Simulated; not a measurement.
# Te8Ta2, PBE: a self-consistent calculation at fixed positions

Program: an electronic-structure code (development build), plane waves with its own PAW datasets. The cell is a crystal's, with a point defect. It was generated, and needn't be a real material.

## Input

Lengths are in Å, energies in eV and positions fractional. Keys for the starting density, mixing and convergence are left out.

```yaml
crystal:
  lattice:
    - [6.594904, 0.043421, 0.038636]
    - [0.043421, 6.558282, -0.023083]
    - [0.040386, -0.024129, 6.743236]
  atoms:
    - { symbol: Te, position: [0.003432, 0.009836, 0.205341] }
    - { symbol: Ta, position: [0.015017, 0.006166, 0.716823] }
    - { symbol: Te, position: [0.139301, 0.342259, 0.995483] }
    - { symbol: Te, position: [0.693542, 0.156686, 0.982288] }
    - { symbol: Te, position: [0.863705, 0.671243, 0.006758] }
    - { symbol: Ta, position: [0.330155, 0.842227, 0.02261] }
    - { symbol: Te, position: [0.840239, 0.343412, 0.463818] }
    - { symbol: Te, position: [0.329959, 0.169872, 0.482475] }
    - { symbol: Te, position: [0.154997, 0.647308, 0.474273] }
    - { symbol: Te, position: [0.646148, 0.830957, 0.497679] }
kpoints:
  mp_grid: { grid: [3, 3, 3], shift: [0.0, 0.5, 0.5] }
magnetization:
  spin_polarized: false
scf:
  occupations: { method: fermi_dirac }
  lower_state_search: "off"
hamiltonian:
  pseudopotentials: { kind: paw }
  xc: pbe
basis:
  ecutwfc: 420
```

## Result

- Free energy: -75698.5306 eV per cell, -7569.8531 eV per atom (its zero depends on the PAW datasets)
- Energy extrapolated to zero smearing: -75698.4226 eV per cell
- Valence electrons: 154
- k-points at the start of the run: 14
- Spin: not polarised

Electrons near each atom are the smooth valence density's integral over a sphere (radii in Å: Te 1.40, Ta 1.40). The spheres may overlap, only waves up to 11 Å⁻¹ are summed, and the values aren't ionic charges.

| Atom | Electrons |
|---|---|
| Te 1 | 14.30 |
| Ta 2 | 10.96 |
| Te 3 | 14.12 |
| Te 4 | 14.13 |
| Te 5 | 14.11 |
| Ta 6 | 10.81 |
| Te 7 | 14.07 |
| Te 8 | 14.05 |
| Te 9 | 14.02 |
| Te 10 | 13.99 |

Long-wave Fourier components of the smooth valence density, as its integral over the cell times exp(-iG·r), in electrons:

| h k l | d, Å | Re | Im |
|---|---|---|---|
| 0 0 1 | 6.743 | -1.11 | -9.97 |
| 1 0 0 | 6.594 | 33.1 | 1.13 |
| 0 1 0 | 6.558 | 21.8 | -3.72 |
| 1 0 1 | 4.743 | 7.55 | -0.26 |
| 0 1 -1 | 4.718 | 2.02 | -1.42 |
| 1 0 -1 | 4.687 | 10.5 | 8.77 |
| 0 1 1 | 4.684 | 3.74 | -2.45 |
| 1 1 0 | 4.681 | -6.74 | -0.70 |
| 1 -1 0 | 4.619 | -4.85 | 3.48 |
| 1 1 1 | 3.851 | 1.66 | 1.62 |
| 1 1 -1 | 3.839 | 6.27 | 6.68 |
| 1 -1 1 | 3.835 | 0.08 | 1.87 |
| 1 -1 -1 | 3.787 | 2.28 | 0.22 |
| 0 0 2 | 3.371 | 61.2 | 1.77 |

This state isn't known to be the ground state.
